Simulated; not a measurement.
# Br3Cu4ClSe4Hg4, a composed functional +U: a self-consistent calculation at fixed positions

Program: an electronic-structure code (development build), plane waves with its own PAW datasets. The cell is a crystal's, with a point defect. It was generated, and needn't be a real material.

## Input

Lengths are in Å, energies in eV and positions fractional. Keys for the starting density, mixing and convergence are left out.

```yaml
crystal:
  lattice:
    - [10.117344, 0.00954, 0.002989]
    - [0.004033, 4.283375, 0.000669]
    - [0.002712, 0.001436, 9.168851]
  atoms:
    - { symbol: Br, position: [0.244871, 0.977122, 0.474186] }
    - { symbol: Br, position: [0.739678, 0.999432, 0.531996] }
    - { symbol: Cu, position: [0.081606, 0.000163, 0.224705] }
    - { symbol: Cu, position: [0.404375, 0.970699, 0.200543] }
    - { symbol: Cu, position: [0.604216, 0.990936, 0.775475] }
    - { symbol: Cu, position: [0.894451, 0.981486, 0.810581] }
    - { symbol: Cl, position: [0.234448, 0.020778, 0.026836] }
    - { symbol: Br, position: [0.731766, 0.002357, 0.991322] }
    - { symbol: Se, position: [0.978718, 0.519288, 0.74195] }
    - { symbol: Se, position: [0.483123, 0.46224, 0.771998] }
    - { symbol: Se, position: [0.496268, 0.508629, 0.259189] }
    - { symbol: Se, position: [0.990421, 0.489342, 0.241279] }
    - { symbol: Hg, position: [0.241256, 0.509222, 0.799879] }
    - { symbol: Hg, position: [0.736807, 0.497739, 0.219855] }
    - { symbol: Hg, position: [0.006146, 0.51938, 0.498814] }
    - { symbol: Hg, position: [0.496832, 0.48552, 0.496416] }
kpoints:
  mp_grid: { grid: [2, 4, 2], shift: [0.5, 0.5, 0.5] }
magnetization:
  spin_polarized: false
scf:
  occupations: { method: fermi_dirac, width: 0.0841 }
  lower_state_search: "off"
hamiltonian:
  pseudopotentials: { kind: paw }
  xc:
    exchange: { pbe: { weight: 1.0, kappa: 0.899, mu: 0.2326 } }
    correlation: pbesol
  hubbard:
    projectors: all-electron-ortho-atomic
    sites: [{ species: Cu, l: d, u: 6.95, j: 0.9 }]
total_charge: 1
basis:
  ecutwfc: 420
```

## Result

- Free energy: -113387.9842 eV per cell, -7086.7490 eV per atom (its zero depends on the PAW datasets)
- Energy extrapolated to zero smearing: -113387.8970 eV per cell
- Valence electrons: 247
- k-points at the start of the run: 8
- Spin: not polarised

Electrons near each atom are the smooth valence density's integral over a sphere (radii in Å: Br 1.40, Cu 1.40, Cl 1.28, Se 1.40, Hg 1.40). The spheres may overlap, only waves up to 11 Å⁻¹ are summed, and the values aren't ionic charges.

| Atom | Electrons |
|---|---|
| Br 1 | 5.99 |
| Br 2 | 6.02 |
| Cu 3 | 18.53 |
| Cu 4 | 18.47 |
| Cu 5 | 18.49 |
| Cu 6 | 18.56 |
| Cl 7 | 6.20 |
| Br 8 | 6.14 |
| Se 9 | 15.29 |
| Se 10 | 15.08 |
| Se 11 | 15.51 |
| Se 12 | 15.22 |
| Hg 13 | 18.48 |
| Hg 14 | 18.56 |
| Hg 15 | 18.80 |
| Hg 16 | 18.79 |

Eigenvalues of the Hubbard occupation matrices (for one spin):

- Cu 3 3d: 0.97 0.98 0.99 0.99 1.00
- Cu 4 3d: 0.98 0.98 0.99 0.99 1.00
- Cu 5 3d: 0.98 0.98 0.99 0.99 1.00
- Cu 6 3d: 0.98 0.98 0.99 0.99 1.00

Long-wave Fourier components of the smooth valence density, as its integral over the cell times exp(-iG·r), in electrons:

| h k l | d, Å | Re | Im |
|---|---|---|---|
| 1 0 0 | 10.117 | -0.15 | 2.78 |
| 0 0 1 | 9.169 | -8.56 | -2.19 |
| 1 0 1 | 6.796 | -8.00 | 0.09 |
| 1 0 -1 | 6.792 | 7.95 | -0.40 |
| 2 0 0 | 5.059 | 57.1 | 1.79 |
| 0 0 2 | 4.584 | -87.0 | 7.07 |
| 2 0 1 | 4.430 | -36.4 | -2.12 |
| 2 0 -1 | 4.428 | -29.7 | 11.3 |
| 0 1 0 | 4.283 | -29.3 | 5.34 |
| 1 0 2 | 4.177 | -1.26 | -4.59 |
| 1 0 -2 | 4.175 | 1.99 | -6.52 |
| 1 1 0 | 3.947 | 1.59 | 6.77 |
| 1 -1 0 | 3.942 | 0.28 | -2.04 |
| 0 1 1 | 3.881 | 37.8 | 0.48 |

This state isn't known to be the ground state.
